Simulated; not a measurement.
# MoO6CoSr2, r2SCAN +U: a self-consistent calculation at fixed positions

Program: an electronic-structure code (development build), plane waves with its own PAW datasets. The cell is a slab in vacuum. It was generated, and needn't be a real material.

## Input

Lengths are in Å, energies in eV and positions fractional. Keys for the starting density, mixing and convergence are left out.

```yaml
crystal:
  lattice:
    - [5.593366, 0.0, 0.0]
    - [0.028875, 5.657164, 0.0]
    - [0.0, 0.0, 12.583436]
  atoms:
    - { symbol: Mo, position: [0.877975, 0.1278, 0.078661], spin: 2.0 }
    - { symbol: O, position: [0.865599, 0.119706, 0.238491], spin: 0.0 }
    - { symbol: O, position: [0.116546, 0.372055, 0.072776], spin: 0.0 }
    - { symbol: O, position: [0.373105, 0.626173, 0.239268], spin: 0.0 }
    - { symbol: O, position: [0.611428, 0.87717, 0.081642], spin: 0.0 }
    - { symbol: O, position: [0.618689, 0.373948, 0.075118], spin: 0.0 }
    - { symbol: O, position: [0.105967, 0.873805, 0.07731], spin: 0.0 }
    - { symbol: Co, position: [0.376492, 0.631303, 0.074669], spin: -3.0 }
    - { symbol: Sr, position: [0.87086, 0.619213, 0.234266], spin: 0.0 }
    - { symbol: Sr, position: [0.371149, 0.123721, 0.233029], spin: 0.0 }
kpoints:
  mp_grid: { grid: [3, 3, 1], shift: [0.5, 0.0, 0.0] }
magnetization:
  spin_polarized: true
scf:
  occupations: { method: methfessel_paxton, width: 0.012 }
hamiltonian:
  pseudopotentials: { kind: paw }
  xc: r2scan
  hubbard:
    projectors: all-electron-ortho-atomic
    sites:
      - { species: Co, l: d, u: 3.57, j: 0.46 }
      - { species: Mo, l: d, u: 1.99, j: 0.68 }
basis:
  ecutwfc: 500
```

## Result

- Free energy: -20622.2610 eV per cell, -2062.2261 eV per atom (its zero depends on the PAW datasets)
- Energy extrapolated to zero smearing: -20622.2610 eV per cell
- Valence electrons: 87
- k-points at the start of the run: 5
- Spin: collinear
- Total spin moment of the cell: about -3.0 μB

Electrons near each atom are the smooth valence density's integral over a sphere (radii in Å: Mo 1.40, O 0.95, Co 1.39, Sr 1.40). The spheres may overlap, only waves up to 11 Å⁻¹ are summed, and the values aren't ionic charges. The spin moments are the program's own, from other spheres that don't overlap.

| Atom | Electrons | Spin moment, μB |
|---|---|---|
| Mo 1 | 12.93 | -0.02 |
| O 2 | 5.62 | 0.00 |
| O 3 | 5.67 | -0.03 |
| O 4 | 5.57 | -0.04 |
| O 5 | 5.66 | -0.04 |
| O 6 | 5.66 | -0.04 |
| O 7 | 5.69 | -0.03 |
| Co 8 | 16.60 | -2.51 |
| Sr 9 | 7.95 | 0.00 |
| Sr 10 | 7.96 | 0.00 |

Long-wave Fourier components of the smooth valence density, as the integral over the cell of the density times exp(-iG·r), in electrons:

| h k l | d, Å | Re | Im |
|---|---|---|---|
| 0 0 1 | 12.583 | 50.6 | -55.5 |
| 0 0 2 | 6.292 | 1.54 | -46.2 |
| 0 1 0 | 5.657 | -2.53 | 3.15 |
| 1 0 0 | 5.593 | -3.05 | -2.60 |
| 0 1 1 | 5.160 | -0.79 | 3.42 |
| 0 1 -1 | 5.160 | -3.95 | 1.84 |
| 1 0 1 | 5.111 | -3.35 | -1.05 |
| 1 0 -1 | 5.111 | -1.67 | -4.09 |
| 0 1 2 | 4.207 | 0.29 | 3.20 |
| 0 1 -2 | 4.207 | -4.81 | 0.20 |
| 0 0 3 | 4.194 | -0.33 | -21.8 |
| 1 0 2 | 4.180 | -3.48 | -0.01 |
| 1 0 -2 | 4.180 | 0.37 | -4.73 |
| 1 1 0 | 3.988 | 21.6 | -0.94 |

This state isn't known to be the ground state.
